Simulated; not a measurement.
# Ca7N2Tl3, PBE: a self-consistent calculation at fixed positions

Program: an electronic-structure code (development build), plane waves with its own PAW datasets. The cell is strained, with displaced atoms. It was generated, and needn't be a real material.

## Input

Lengths are in Å, energies in eV and positions fractional. Keys for the starting density, mixing and convergence are left out.

```yaml
crystal:
  lattice:
    - [4.910771, -0.014982, 0.021478]
    - [2.493239, -12.379657, 0.022858]
    - [-0.021391, 0.004777, -4.892544]
  atoms:
    - { symbol: Ca, position: [0.038176, 0.987823, 0.02266] }
    - { symbol: "N", position: [0.109801, 0.806466, 0.003555] }
    - { symbol: "N", position: [0.898929, 0.214304, 0.007824] }
    - { symbol: Ca, position: [0.40269, 0.194714, 0.997465] }
    - { symbol: Ca, position: [0.638574, 0.795556, 0.00756] }
    - { symbol: Ca, position: [0.195021, 0.603419, 0.982689] }
    - { symbol: Ca, position: [0.785769, 0.408168, 0.977258] }
    - { symbol: Tl, position: [0.290671, 0.410492, 0.473222] }
    - { symbol: Tl, position: [0.699652, 0.586507, 0.531651] }
    - { symbol: Tl, position: [0.530479, 0.992241, 0.524144] }
    - { symbol: Ca, position: [0.122653, 0.806698, 0.481751] }
    - { symbol: Ca, position: [0.919874, 0.185186, 0.505294] }
kpoints:
  mp_grid: { grid: [4, 2, 4], shift: [0.0, 0.5, 0.5] }
magnetization:
  spin_polarized: false
scf:
  occupations: { method: fermi_dirac }
  lower_state_search: "off"
hamiltonian:
  pseudopotentials: { kind: paw }
  xc: pbe
basis:
  ecutwfc: 420
```

## Result

- Free energy: -47825.4818 eV per cell, -3985.4568 eV per atom (its zero depends on the PAW datasets)
- Energy extrapolated to zero smearing: -47825.3666 eV per cell
- Valence electrons: 119
- k-points at the start of the run: 16
- Spin: not polarised

Electrons near each atom are the smooth valence density's integral over a sphere (radii in Å: Ca 1.40, N 1.02, Tl 1.40). The spheres may overlap, only waves up to 11 Å⁻¹ are summed, and the values aren't ionic charges.

| Atom | Electrons |
|---|---|
| Ca 1 | 8.58 |
| N 2 | 4.77 |
| N 3 | 4.68 |
| Ca 4 | 8.50 |
| Ca 5 | 8.54 |
| Ca 6 | 8.47 |
| Ca 7 | 8.49 |
| Tl 8 | 11.32 |
| Tl 9 | 11.36 |
| Tl 10 | 11.38 |
| Ca 11 | 8.55 |
| Ca 12 | 8.50 |

Long-wave Fourier components of the smooth valence density, as its integral over the cell times exp(-iG·r), in electrons:

| h k l | d, Å | Re | Im |
|---|---|---|---|
| 0 1 0 | 12.372 | 1.05 | 1.88 |
| 0 2 0 | 6.186 | 1.38 | 1.73 |
| 0 0 1 | 4.892 | 2.17 | 1.47 |
| 1 1 0 | 4.822 | 4.27 | -0.72 |
| 1 0 0 | 4.811 | 4.33 | -0.13 |
| 0 1 -1 | 4.553 | 3.97 | 2.26 |
| 0 1 1 | 4.547 | 3.14 | -1.14 |
| 1 2 0 | 4.231 | -2.43 | 1.55 |
| 1 -1 0 | 4.208 | -0.37 | -1.28 |
| 0 3 0 | 4.124 | -9.48 | 1.89 |
| 0 2 -1 | 3.841 | -16.9 | -1.58 |
| 0 2 1 | 3.834 | -9.78 | 2.46 |
| 1 3 0 | 3.496 | -12.6 | 0.77 |
| 1 -2 0 | 3.475 | -13.1 | 0.42 |

This state isn't known to be the ground state.
